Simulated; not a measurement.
# Ca2Cl2F2, PBE0: a self-consistent calculation at fixed positions

Program: an electronic-structure code (development build), plane waves with its own PAW datasets. The cell matches entry 9011173 of the Crystallography Open Database, at 1.029 times its volume per atom.

## Input

Lengths are in Å, energies in eV and positions fractional. Keys for the starting density, mixing and convergence are left out.

```yaml
crystal:
  lattice:
    - [3.930957, 0.0, 0.0]
    - [0.0, 3.930957, 0.0]
    - [0.0, 0.0, 6.882708]
  atoms:
    - { symbol: Ca, position: [0.25, 0.25, 0.1962] }
    - { symbol: Ca, position: [0.75, 0.75, 0.8038] }
    - { symbol: Cl, position: [0.25, 0.25, 0.6432] }
    - { symbol: Cl, position: [0.75, 0.75, 0.3568] }
    - { symbol: F, position: [0.75, 0.25, 0.0] }
    - { symbol: F, position: [0.25, 0.75, 0.0] }
kpoints:
  mp_grid: { grid: [3, 3, 2], shift: [0, 0, 0] }
magnetization:
  spin_polarized: false
scf:
  occupations: { method: fermi_dirac }
hamiltonian:
  pseudopotentials: { kind: paw }
  xc: pbe0
basis:
  ecutwfc: 420
```

## Result

The hybrid ran on the mesh above. Its free energy and density were then corrected to a 5×5×3 mesh, by adding the change that a PBE run showed between the two meshes.

- Free energy: -7426.9719 eV per cell, -1237.8286 eV per atom (its zero depends on the PAW datasets)
- Valence electrons: 48
- k-points at the start of the run: 6
- Spin: not polarised

Electrons near each atom are the smooth valence density's integral over a sphere (radii in Å: Ca 1.40, Cl 1.28, F 0.96). The spheres may overlap, only waves up to 11 Å⁻¹ are summed, and the values aren't ionic charges.

| Atom | Electrons |
|---|---|
| Ca 1 | 8.34 |
| Ca 2 | 8.34 |
| Cl 3 | 6.28 |
| Cl 4 | 6.28 |
| F 5 | 6.77 |
| F 6 | 6.77 |

Long-wave Fourier components of the smooth valence density, as its integral over the cell times exp(-iG·r), in electrons:

| h k l | d, Å | Re | Im |
|---|---|---|---|
| 0 0 1 | 6.883 | 11.5 | 0.00 |
| 0 0 2 | 3.441 | 0.29 | 0.00 |
| 0 1 1 | 3.413 | -5.01 | 0.00 |
| 0 1 -1 | 3.413 | 5.01 | 0.00 |
| 1 0 1 | 3.413 | -5.01 | 0.00 |
| 1 0 -1 | 3.413 | 5.01 | 0.00 |
| 1 1 0 | 2.780 | -6.14 | 0.00 |
| 1 -1 0 | 2.780 | 6.14 | 0.00 |
| 0 1 2 | 2.589 | -11.6 | 0.00 |
| 0 1 -2 | 2.589 | 11.6 | 0.00 |
| 1 0 2 | 2.589 | -11.6 | 0.00 |
| 1 0 -2 | 2.589 | 11.6 | 0.00 |
| 1 1 1 | 2.577 | 10.3 | 0.00 |
| 1 1 -1 | 2.577 | 10.3 | 0.00 |

This state isn't known to be the ground state.
